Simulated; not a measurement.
# Mn2C2Cl6, a composed functional: a self-consistent calculation at fixed positions

Program: an electronic-structure code (development build), plane waves with its own PAW datasets. The cell is a known structure type with other elements put in, at an estimated volume. It was generated, and needn't be a real material.

## Input

Lengths are in Å, energies in eV and positions fractional. Keys for the starting density, mixing and convergence are left out.

```yaml
crystal:
  lattice:
    - [2.94955763, 5.10877583, 0.0]
    - [-2.94955763, 5.10877583, 0.0]
    - [0.0, -3.40585121, 6.37319658]
  atoms:
    - { symbol: Mn, position: [0.0, 0.0, 0.0] }
    - { symbol: Mn, position: [0.5, 0.5, 0.5] }
    - { symbol: C, position: [0.25, 0.25, 0.75] }
    - { symbol: C, position: [0.75, 0.75, 0.25] }
    - { symbol: Cl, position: [0.5276, 0.9724, 0.75] }
    - { symbol: Cl, position: [0.25, 0.5276, 0.75] }
    - { symbol: Cl, position: [0.9724, 0.25, 0.75] }
    - { symbol: Cl, position: [0.4724, 0.0276, 0.25] }
    - { symbol: Cl, position: [0.75, 0.4724, 0.25] }
    - { symbol: Cl, position: [0.0276, 0.75, 0.25] }
kpoints:
  mp_grid: { grid: [4, 4, 3], shift: [0.5, 0.5, 0.5] }
magnetization:
  spin_polarized: false
scf:
  occupations: { method: gaussian, width: 0.1238 }
  lower_state_search: "off"
hamiltonian:
  pseudopotentials: { kind: paw }
  xc:
    exchange: { pbe: { weight: 1.0, kappa: 0.747, mu: 0.1343 } }
    correlation: pbesol
basis:
  ecutwfc: 420
```

## Result

- Free energy: -14605.4844 eV per cell, -1460.5484 eV per atom (its zero depends on the PAW datasets)
- Energy extrapolated to zero smearing: -14605.4039 eV per cell
- Valence electrons: 80
- k-points at the start of the run: 16
- Spin: not polarised

Electrons near each atom are the smooth valence density's integral over a sphere (radii in Å: Mn 1.40, C 1.06, Cl 1.28). The spheres may overlap, only waves up to 11 Å⁻¹ are summed, and the values aren't ionic charges.

| Atom | Electrons |
|---|---|
| Mn 1 | 14.02 |
| Mn 2 | 14.02 |
| C 3 | 4.65 |
| C 4 | 4.65 |
| Cl 5 | 6.54 |
| Cl 6 | 6.54 |
| Cl 7 | 6.54 |
| Cl 8 | 6.54 |
| Cl 9 | 6.54 |
| Cl 10 | 6.54 |

Long-wave Fourier components of the smooth valence density, as its integral over the cell times exp(-iG·r), in electrons:

| h k l | d, Å | Re | Im |
|---|---|---|---|
| 0 1 -1 | 4.506 | 12.3 | 0.00 |
| 1 0 -1 | 4.506 | 12.3 | 0.00 |
| 1 1 0 | 4.506 | 12.3 | 0.00 |
| 0 1 1 | 3.490 | 33.0 | 0.00 |
| 1 0 1 | 3.490 | 33.0 | 0.00 |
| 1 1 -2 | 3.490 | 33.0 | 0.00 |
| 0 0 2 | 3.187 | -4.85 | 0.00 |
| 1 -1 0 | 2.950 | 16.6 | 0.00 |
| 1 2 -1 | 2.950 | 16.6 | 0.00 |
| 2 1 -1 | 2.950 | 16.6 | 0.00 |
| 1 -1 1 | 2.677 | -13.2 | 0.00 |
| 1 2 0 | 2.677 | -13.2 | 0.00 |
| 1 2 -2 | 2.677 | 13.2 | 0.00 |
| 1 -1 -1 | 2.677 | 13.2 | 0.00 |

This state isn't known to be the ground state.
